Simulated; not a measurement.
# P3Sn4, r2SCAN: a self-consistent calculation at fixed positions

Program: an electronic-structure code (development build), plane waves with its own PAW datasets. The cell is a known structure type with other elements put in, at an estimated volume. It was generated, and needn't be a real material.

## Input

Lengths are in Å, energies in eV and positions fractional. Keys for the starting density, mixing and convergence are left out.

```yaml
crystal:
  lattice:
    - [0.672106, -3.969523, 0.0]
    - [0.0, 2.041656, -3.469939]
    - [12.058226, 0.0, 0.0]
  atoms:
    - { symbol: P, position: [0.0, 0.0, 0.0] }
    - { symbol: Sn, position: [0.7142, 0.8571, 0.4287] }
    - { symbol: Sn, position: [0.2858, 0.1429, 0.5713] }
    - { symbol: Sn, position: [0.4286, 0.7143, 0.8571] }
    - { symbol: Sn, position: [0.5714, 0.2857, 0.1429] }
    - { symbol: P, position: [0.1428, 0.5714, 0.2858] }
    - { symbol: P, position: [0.8572, 0.4286, 0.7142] }
kpoints:
  mp_grid: { grid: [5, 5, 2], shift: [0.0, 0.0, 0.5] }
magnetization:
  spin_polarized: false
scf:
  occupations: { method: fermi_dirac }
  lower_state_search: "off"
hamiltonian:
  pseudopotentials: { kind: paw }
  xc: r2scan
basis:
  ecutwfc: 500
```

## Result

- Free energy: -26431.3369 eV per cell, -3775.9053 eV per atom (its zero depends on the PAW datasets)
- Energy extrapolated to zero smearing: -26431.3049 eV per cell
- Valence electrons: 71
- k-points at the start of the run: 15
- Spin: not polarised

Electrons near each atom are the smooth valence density's integral over a sphere (radii in Å: P 1.39, Sn 1.40). The spheres may overlap, only waves up to 11 Å⁻¹ are summed, and the values aren't ionic charges.

| Atom | Electrons |
|---|---|
| P 1 | 4.33 |
| Sn 2 | 12.23 |
| Sn 3 | 12.23 |
| Sn 4 | 12.06 |
| Sn 5 | 12.06 |
| P 6 | 4.31 |
| P 7 | 4.31 |

Long-wave Fourier components of the smooth valence density, as its integral over the cell times exp(-iG·r), in electrons:

| h k l | d, Å | Re | Im |
|---|---|---|---|
| 0 0 1 | 11.832 | -4.84 | 0.00 |
| 0 0 2 | 5.916 | 6.42 | 0.00 |
| 0 0 3 | 3.944 | -15.9 | 0.00 |
| 1 -1 0 | 3.470 | 5.46 | 0.00 |
| 0 1 0 | 3.470 | 5.46 | 0.00 |
| 1 0 1 | 3.470 | 5.46 | 0.00 |
| 1 -1 1 | 3.421 | -15.1 | 0.00 |
| 0 1 1 | 3.421 | -15.1 | 0.00 |
| 1 0 0 | 3.421 | -15.1 | 0.00 |
| 1 -1 -1 | 3.245 | -3.65 | 0.00 |
| 0 1 -1 | 3.245 | -3.65 | 0.00 |
| 1 0 2 | 3.245 | -3.65 | 0.00 |
| 0 1 2 | 3.130 | -14.5 | 0.00 |
| 1 -1 2 | 3.130 | -14.5 | 0.00 |

This state isn't known to be the ground state.
